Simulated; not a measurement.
# AgHgN3O6, a composed functional: a self-consistent calculation at fixed positions

Program: an electronic-structure code (development build), plane waves with its own PAW datasets. The cell is a known structure type with other elements put in, at an estimated volume. It was generated, and needn't be a real material.

## Input

Lengths are in Å, energies in eV and positions fractional. Keys for the starting density, mixing and convergence are left out.

```yaml
crystal:
  lattice:
    - [5.246418, 0.0, 0.0]
    - [0.0, 5.246418, 0.0]
    - [0.0, 0.0, 5.246418]
  atoms:
    - { symbol: Ag, position: [0.0, 0.0, 0.0] }
    - { symbol: Hg, position: [0.5, 0.5, 0.5] }
    - { symbol: "N", position: [0.0, 0.5, 0.5] }
    - { symbol: "N", position: [0.5, 0.0, 0.5] }
    - { symbol: "N", position: [0.5, 0.5, 0.0] }
    - { symbol: O, position: [0.0, 0.24, 0.5] }
    - { symbol: O, position: [0.0, 0.76, 0.5] }
    - { symbol: O, position: [0.5, 0.0, 0.24] }
    - { symbol: O, position: [0.5, 0.0, 0.76] }
    - { symbol: O, position: [0.24, 0.5, 0.0] }
    - { symbol: O, position: [0.76, 0.5, 0.0] }
kpoints:
  mp_grid: { grid: [4, 4, 4], shift: [0.0, 0.0, 0.0] }
magnetization:
  spin_polarized: false
scf:
  occupations: { method: tetrahedron }
  lower_state_search: "off"
hamiltonian:
  pseudopotentials: { kind: paw }
  xc: { exchange: r2scan, correlation: pbesol }
basis:
  ecutwfc: 500
```

## Result

- Free energy: -26002.1486 eV per cell, -2363.8317 eV per atom (its zero depends on the PAW datasets)
- Valence electrons: 90
- k-points at the start of the run: 11
- Spin: not polarised

Electrons near each atom are the smooth valence density's integral over a sphere (radii in Å: Ag 1.40, Hg 1.40, N 1.02, O 0.95). The spheres may overlap, only waves up to 11 Å⁻¹ are summed, and the values aren't ionic charges.

| Atom | Electrons |
|---|---|
| Ag 1 | 17.67 |
| Hg 2 | 18.52 |
| N 3 | 5.25 |
| N 4 | 5.25 |
| N 5 | 5.25 |
| O 6 | 5.63 |
| O 7 | 5.63 |
| O 8 | 5.63 |
| O 9 | 5.63 |
| O 10 | 5.63 |
| O 11 | 5.63 |

Long-wave Fourier components of the smooth valence density, as its integral over the cell times exp(-iG·r), in electrons:

| h k l | d, Å | Re | Im |
|---|---|---|---|
| 0 0 1 | 5.246 | -4.06 | 0.00 |
| 0 1 0 | 5.246 | -4.06 | 0.00 |
| 1 0 0 | 5.246 | -4.06 | 0.00 |
| 0 1 1 | 3.710 | 15.6 | 0.00 |
| 0 1 -1 | 3.710 | 15.6 | 0.00 |
| 1 0 1 | 3.710 | 15.6 | 0.00 |
| 1 0 -1 | 3.710 | 15.6 | 0.00 |
| 1 1 0 | 3.710 | 15.6 | 0.00 |
| 1 -1 0 | 3.710 | 15.6 | 0.00 |
| 1 1 1 | 3.029 | 7.77 | 0.00 |
| 1 1 -1 | 3.029 | 7.77 | 0.00 |
| 1 -1 1 | 3.029 | 7.77 | 0.00 |
| 1 -1 -1 | 3.029 | 7.77 | 0.00 |
| 0 0 2 | 2.623 | 38.2 | 0.00 |

This state isn't known to be the ground state.
